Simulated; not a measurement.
# Rb2KF6V, a composed functional: a self-consistent calculation at fixed positions

Program: an electronic-structure code (development build), plane waves with its own PAW datasets. The cell is a slab in vacuum. It was generated, and needn't be a real material.

## Input

Lengths are in Å, energies in eV and positions fractional. Keys for the starting density, mixing and convergence are left out.

```yaml
crystal:
  lattice:
    - [6.286891, 0.0, 0.0]
    - [3.113539, 5.465087, 0.0]
    - [0.0, 0.0, 13.680515]
  atoms:
    - { symbol: Rb, position: [0.47286, 0.481019, 0.229809] }
    - { symbol: Rb, position: [0.795586, 0.763133, 0.042999] }
    - { symbol: K, position: [0.811949, 0.761462, 0.32528] }
    - { symbol: F, position: [0.956551, 0.436332, 0.211943] }
    - { symbol: F, position: [0.404208, 0.975461, 0.205661] }
    - { symbol: F, position: [0.271603, 0.811529, 0.07793] }
    - { symbol: F, position: [0.854487, 0.226753, 0.066667] }
    - { symbol: F, position: [0.232768, 0.324315, 0.049715] }
    - { symbol: F, position: [0.963126, 0.002448, 0.240692] }
    - { symbol: V, position: [0.134597, 0.126209, 0.137075] }
kpoints:
  mp_grid: { grid: [4, 4, 1], shift: [0.5, 0.5, 0.0] }
magnetization:
  spin_polarized: true
scf:
  occupations: { method: fermi_dirac }
hamiltonian:
  pseudopotentials: { kind: paw }
  xc: { exchange: { rpw86: 0.43, slater: 0.57 }, correlation: pbe }
basis:
  ecutwfc: 420
```

## Result

- Free energy: -15591.6119 eV per cell, -1559.1612 eV per atom (its zero depends on the PAW datasets)
- Energy extrapolated to zero smearing: -15591.5150 eV per cell
- Valence electrons: 82
- k-points at the start of the run: 8
- Spin: collinear
- Total spin moment of the cell: about 1.8 μB

Electrons near each atom are the smooth valence density's integral over a sphere (radii in Å: Rb 1.40, K 1.40, F 0.96, V 1.40). The spheres may overlap, only waves up to 11 Å⁻¹ are summed, and the values aren't ionic charges. The spin moments are the program's own, from other spheres that don't overlap.

| Atom | Electrons | Spin moment, μB |
|---|---|---|
| Rb 1 | 7.43 | 0.00 |
| Rb 2 | 7.42 | 0.00 |
| K 3 | 7.87 | 0.00 |
| F 4 | 6.69 | 0.01 |
| F 5 | 6.75 | 0.01 |
| F 6 | 6.68 | 0.02 |
| F 7 | 6.70 | 0.01 |
| F 8 | 6.64 | 0.01 |
| F 9 | 6.65 | 0.00 |
| V 10 | 13.37 | 1.20 |

Long-wave Fourier components of the smooth valence density, as its integral over the cell times exp(-iG·r), in electrons:

| h k l | d, Å | Re | Im |
|---|---|---|---|
| 0 0 1 | 13.681 | 36.9 | -56.6 |
| 0 0 2 | 6.840 | -11.8 | -33.1 |
| 0 1 0 | 5.465 | 9.54 | -2.78 |
| 1 0 0 | 5.463 | 16.5 | -4.61 |
| 1 1 0 | 5.437 | -5.02 | -14.7 |
| 0 1 1 | 5.075 | 3.46 | -15.8 |
| 0 1 -1 | 5.075 | 6.92 | -1.01 |
| 1 0 1 | 5.073 | 5.29 | -20.7 |
| 1 0 -1 | 5.073 | 11.1 | 0.69 |
| 1 1 1 | 5.052 | -12.2 | -9.91 |
| 1 1 -1 | 5.052 | 11.3 | -13.0 |
| 0 0 3 | 4.560 | -3.60 | -5.20 |
| 0 1 2 | 4.270 | -15.1 | -8.66 |
| 0 1 -2 | 4.270 | 10.9 | 6.44 |

This state isn't known to be the ground state.
